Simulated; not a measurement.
# Fe2Rb2S4, r2SCAN: a self-consistent calculation at fixed positions

Program: an electronic-structure code (development build), plane waves with its own PAW datasets. The cell is strained, with displaced atoms. It was generated, and needn't be a real material.

## Input

Lengths are in Å, energies in eV and positions fractional. Keys for the starting density, mixing and convergence are left out.

```yaml
crystal:
  lattice:
    - [3.615641, 5.874724, -0.039298]
    - [3.655186, -5.899082, -0.016777]
    - [2.089911, 0.002814, -5.096938]
  atoms:
    - { symbol: Fe, position: [0.989435, 0.979071, 0.741642] }
    - { symbol: Fe, position: [0.002278, 0.003781, 0.267963] }
    - { symbol: Rb, position: [0.365165, 0.649125, 0.752569] }
    - { symbol: Rb, position: [0.644624, 0.350381, 0.267299] }
    - { symbol: S, position: [0.31633, 0.104822, 0.903354] }
    - { symbol: S, position: [0.890945, 0.663778, 0.617239] }
    - { symbol: S, position: [0.686289, 0.896585, 0.089684] }
    - { symbol: S, position: [0.086404, 0.282082, 0.422728] }
kpoints:
  mp_grid: { grid: [3, 3, 4], shift: [0.5, 0.5, 0.5] }
magnetization:
  spin_polarized: false
scf:
  occupations: { method: fermi_dirac, width: 0.1449 }
  lower_state_search: "off"
hamiltonian:
  pseudopotentials: { kind: paw }
  xc: r2scan
basis:
  ecutwfc: 500
```

## Result

- Free energy: -19155.3814 eV per cell, -2394.4227 eV per atom (its zero depends on the PAW datasets)
- Energy extrapolated to zero smearing: -19155.0738 eV per cell
- Valence electrons: 74
- k-points at the start of the run: 18
- Spin: not polarised

Electrons near each atom are the smooth valence density's integral over a sphere (radii in Å: Fe 1.40, Rb 1.40, S 1.32). The spheres may overlap, only waves up to 11 Å⁻¹ are summed, and the values aren't ionic charges.

| Atom | Electrons |
|---|---|
| Fe 1 | 15.82 |
| Fe 2 | 15.69 |
| Rb 3 | 7.46 |
| Rb 4 | 7.46 |
| S 5 | 5.21 |
| S 6 | 5.26 |
| S 7 | 5.24 |
| S 8 | 5.40 |

Long-wave Fourier components of the smooth valence density, as its integral over the cell times exp(-iG·r), in electrons:

| h k l | d, Å | Re | Im |
|---|---|---|---|
| 1 -1 0 | 5.887 | 30.2 | -0.99 |
| 0 1 0 | 5.846 | 24.7 | 0.93 |
| 1 0 0 | 5.808 | 23.9 | 1.65 |
| 0 0 1 | 5.081 | -2.69 | 1.24 |
| 0 1 1 | 4.691 | -7.39 | 0.49 |
| 1 0 1 | 4.685 | -0.66 | -0.42 |
| 1 -1 1 | 3.854 | -3.49 | 0.59 |
| 1 -1 -1 | 3.839 | -0.49 | 0.24 |
| 1 1 1 | 3.486 | -5.46 | -0.04 |
| 1 -2 0 | 3.398 | 31.7 | -0.51 |
| 2 -1 0 | 3.376 | 31.1 | -0.61 |
| 1 1 0 | 3.353 | 23.0 | 0.45 |
| 0 1 -1 | 3.323 | 14.6 | 1.92 |
| 1 0 -1 | 3.311 | -15.2 | -0.53 |

This state isn't known to be the ground state.
